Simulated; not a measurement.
# CdOs3N, a composed functional: a self-consistent calculation at fixed positions

Program: an electronic-structure code (development build), plane waves with its own PAW datasets. The cell is a known structure type with other elements put in, at an estimated volume. It was generated, and needn't be a real material.

## Input

Lengths are in Å, energies in eV and positions fractional. Keys for the starting density, mixing and convergence are left out.

```yaml
crystal:
  lattice:
    - [4.0376928, 0.0, 0.0]
    - [0.0, 4.0376928, 0.0]
    - [0.0, 0.0, 4.0376928]
  atoms:
    - { symbol: Cd, position: [0.0, 0.0, 0.0] }
    - { symbol: Os, position: [0.0, 0.5, 0.5] }
    - { symbol: Os, position: [0.5, 0.0, 0.5] }
    - { symbol: Os, position: [0.5, 0.5, 0.0] }
    - { symbol: "N", position: [0.5, 0.5, 0.5] }
kpoints:
  mp_grid: { grid: [5, 5, 5], shift: [0.5, 0.5, 0.5] }
magnetization:
  spin_polarized: false
scf:
  occupations: { method: gaussian, width: 0.0156 }
  lower_state_search: "off"
hamiltonian:
  pseudopotentials: { kind: paw }
  xc: { exchange: slater, correlation: pbe }
basis:
  ecutwfc: 420
```

## Result

- Free energy: -41519.0108 eV per cell, -8303.8022 eV per atom (its zero depends on the PAW datasets)
- Energy extrapolated to zero smearing: -41519.0100 eV per cell
- Valence electrons: 73
- k-points at the start of the run: 10
- Spin: not polarised

Electrons near each atom are the smooth valence density's integral over a sphere (radii in Å: Cd 1.40, Os 1.40, N 1.02). The spheres may overlap, only waves up to 11 Å⁻¹ are summed, and the values aren't ionic charges.

| Atom | Electrons |
|---|---|
| Cd 1 | 19.13 |
| Os 2 | 15.18 |
| Os 3 | 15.18 |
| Os 4 | 15.18 |
| N 5 | 5.39 |

Long-wave Fourier components of the smooth valence density, as its integral over the cell times exp(-iG·r), in electrons:

| h k l | d, Å | Re | Im |
|---|---|---|---|
| 0 0 1 | 4.038 | 0.54 | 0.00 |
| 0 1 0 | 4.038 | 0.54 | 0.00 |
| 1 0 0 | 4.038 | 0.54 | 0.00 |
| 0 1 1 | 2.855 | 7.38 | 0.00 |
| 0 1 -1 | 2.855 | 7.38 | 0.00 |
| 1 0 1 | 2.855 | 7.38 | 0.00 |
| 1 0 -1 | 2.855 | 7.38 | 0.00 |
| 1 1 0 | 2.855 | 7.38 | 0.00 |
| 1 -1 0 | 2.855 | 7.38 | 0.00 |
| 1 1 1 | 2.331 | 28.1 | 0.00 |
| 1 1 -1 | 2.331 | 28.1 | 0.00 |
| 1 -1 1 | 2.331 | 28.1 | 0.00 |
| 1 -1 -1 | 2.331 | 28.1 | 0.00 |
| 0 0 2 | 2.019 | 26.8 | 0.00 |

This state isn't known to be the ground state.
